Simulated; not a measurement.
# NaBr6YRb2, r2SCAN: a self-consistent calculation at fixed positions

Program: an electronic-structure code (development build), plane waves with its own PAW datasets. The cell is a known structure type with other elements put in, then strained and with its atoms displaced. It was generated, and needn't be a real material.

## Input

Lengths are in Å, energies in eV and positions fractional. Keys for the starting density, mixing and convergence are left out.

```yaml
crystal:
  lattice:
    - [0.009752, 5.628622, 5.688972]
    - [5.647765, 0.011428, 5.687296]
    - [5.632672, 5.611852, 0.026521]
  atoms:
    - { symbol: Na, position: [0.489889, 0.506193, 0.498752] }
    - { symbol: Br, position: [0.756172, 0.254401, 0.275685] }
    - { symbol: Br, position: [0.232004, 0.753835, 0.268064] }
    - { symbol: Br, position: [0.235677, 0.739106, 0.772028] }
    - { symbol: Br, position: [0.739962, 0.250555, 0.75779] }
    - { symbol: Br, position: [0.244543, 0.245001, 0.756952] }
    - { symbol: Br, position: [0.761059, 0.737734, 0.25844] }
    - { symbol: "Y", position: [0.984213, 0.010068, 0.994723] }
    - { symbol: Rb, position: [0.231729, 0.267275, 0.261951] }
    - { symbol: Rb, position: [0.730353, 0.772355, 0.759153] }
kpoints:
  mp_grid: { grid: [3, 3, 3], shift: [0.0, 0.5, 0.5] }
magnetization:
  spin_polarized: false
scf:
  occupations: { method: gaussian, width: 0.1126 }
  lower_state_search: "off"
hamiltonian:
  pseudopotentials: { kind: paw }
  xc: r2scan
basis:
  ecutwfc: 500
```

## Result

- Free energy: -28681.7382 eV per cell, -2868.1738 eV per atom (its zero depends on the PAW datasets)
- Energy extrapolated to zero smearing: -28681.7382 eV per cell
- Valence electrons: 80
- k-points at the start of the run: 14
- Spin: not polarised

Electrons near each atom are the smooth valence density's integral over a sphere (radii in Å: Na 1.40, Br 1.40, Y 1.40, Rb 1.40). The spheres may overlap, only waves up to 11 Å⁻¹ are summed, and the values aren't ionic charges.

| Atom | Electrons |
|---|---|
| Na 1 | 8.33 |
| Br 2 | 6.13 |
| Br 3 | 6.13 |
| Br 4 | 6.14 |
| Br 5 | 6.15 |
| Br 6 | 6.13 |
| Br 7 | 6.14 |
| Y 8 | 8.69 |
| Rb 9 | 7.42 |
| Rb 10 | 7.42 |

Long-wave Fourier components of the smooth valence density, as its integral over the cell times exp(-iG·r), in electrons:

| h k l | d, Å | Re | Im |
|---|---|---|---|
| 1 1 1 | 6.532 | -0.65 | 0.42 |
| 1 0 0 | 6.518 | 2.29 | 0.35 |
| 0 1 0 | 6.515 | 0.19 | -0.25 |
| 0 0 1 | 6.492 | -0.03 | 0.20 |
| 1 1 0 | 5.675 | 13.6 | 1.50 |
| 0 1 1 | 5.635 | 14.0 | 2.58 |
| 1 0 1 | 5.614 | 13.5 | -1.24 |
| 1 2 1 | 4.008 | 16.3 | -1.99 |
| 2 1 1 | 4.001 | 16.1 | 1.26 |
| 1 0 -1 | 3.990 | 16.1 | 2.54 |
| 0 1 -1 | 3.981 | 16.2 | -1.68 |
| 1 -1 0 | 3.979 | 15.9 | 2.97 |
| 1 1 2 | 3.975 | 16.5 | 1.93 |
| 2 2 1 | 3.425 | -3.13 | 0.30 |

This state isn't known to be the ground state.
